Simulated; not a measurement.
# Si2V2PrC, PBEsol with spin-orbit coupling: a self-consistent calculation at fixed positions

Program: an electronic-structure code (development build), plane waves with its own PAW datasets. The cell is a known structure type with other elements put in, at an estimated volume. It was generated, and needn't be a real material.

## Input

Lengths are in Å, energies in eV and positions fractional. Keys for the starting density, mixing and convergence are left out.

```yaml
crystal:
  lattice:
    - [4.183331, 0.0, 0.0]
    - [0.0, 4.183331, 0.0]
    - [0.0, 0.0, 5.370059]
  atoms:
    - { symbol: Si, position: [0.5, 0.5, 0.2788] }
    - { symbol: Si, position: [0.5, 0.5, 0.7212] }
    - { symbol: V, position: [0.0, 0.5, 0.0] }
    - { symbol: V, position: [0.5, 0.0, 0.0] }
    - { symbol: Pr, position: [0.0, 0.0, 0.5] }
    - { symbol: C, position: [0.0, 0.0, 0.0] }
kpoints:
  mp_grid: { grid: [4, 4, 4], shift: [0.0, 0.0, 0.5] }
magnetization:
  noncollinear: true
  spin_orbit: true
scf:
  occupations: { method: gaussian, width: 0.0587 }
hamiltonian:
  pseudopotentials: { kind: paw_fr }
  xc: pbesol
basis:
  ecutwfc: 420
```

## Result

- Free energy: -14111.7714 eV per cell, -2351.9619 eV per atom (its zero depends on the PAW datasets)
- Energy extrapolated to zero smearing: -14111.7565 eV per cell
- Valence electrons: 51
- k-points at the start of the run: 12
- Spin: spinor wavefunctions, with every site's spin moment under 0.01 μB

Electrons near each atom are the smooth valence density's integral over a sphere (radii in Å: Si 1.40, V 1.40, Pr 1.40, C 1.06). The spheres may overlap, only waves up to 11 Å⁻¹ are summed, and the values aren't ionic charges.

| Atom | Electrons |
|---|---|
| Si 1 | 3.53 |
| Si 2 | 3.53 |
| V 3 | 12.52 |
| V 4 | 12.52 |
| Pr 5 | 10.42 |
| C 6 | 3.78 |

Long-wave Fourier components of the smooth valence density, as its integral over the cell times exp(-iG·r), in electrons:

| h k l | d, Å | Re | Im |
|---|---|---|---|
| 0 0 1 | 5.370 | 15.0 | 0.00 |
| 0 1 0 | 4.183 | 6.97 | 0.00 |
| 1 0 0 | 4.183 | 6.97 | 0.00 |
| 0 1 1 | 3.300 | -3.25 | 0.00 |
| 0 1 -1 | 3.300 | -3.25 | 0.00 |
| 1 0 1 | 3.300 | -3.25 | 0.00 |
| 1 0 -1 | 3.300 | -3.25 | 0.00 |
| 1 1 0 | 2.958 | -6.68 | 0.00 |
| 1 -1 0 | 2.958 | -6.68 | 0.00 |
| 0 0 2 | 2.685 | 20.5 | 0.00 |
| 1 1 1 | 2.591 | -17.4 | 0.00 |
| 1 1 -1 | 2.591 | -17.4 | 0.00 |
| 1 -1 1 | 2.591 | -17.4 | 0.00 |
| 1 -1 -1 | 2.591 | -17.4 | 0.00 |

A later search on this cell and these settings reached a lower state, so the state above isn't the ground state. An open f shell has many self-consistent states, and a run often ends in a higher one.
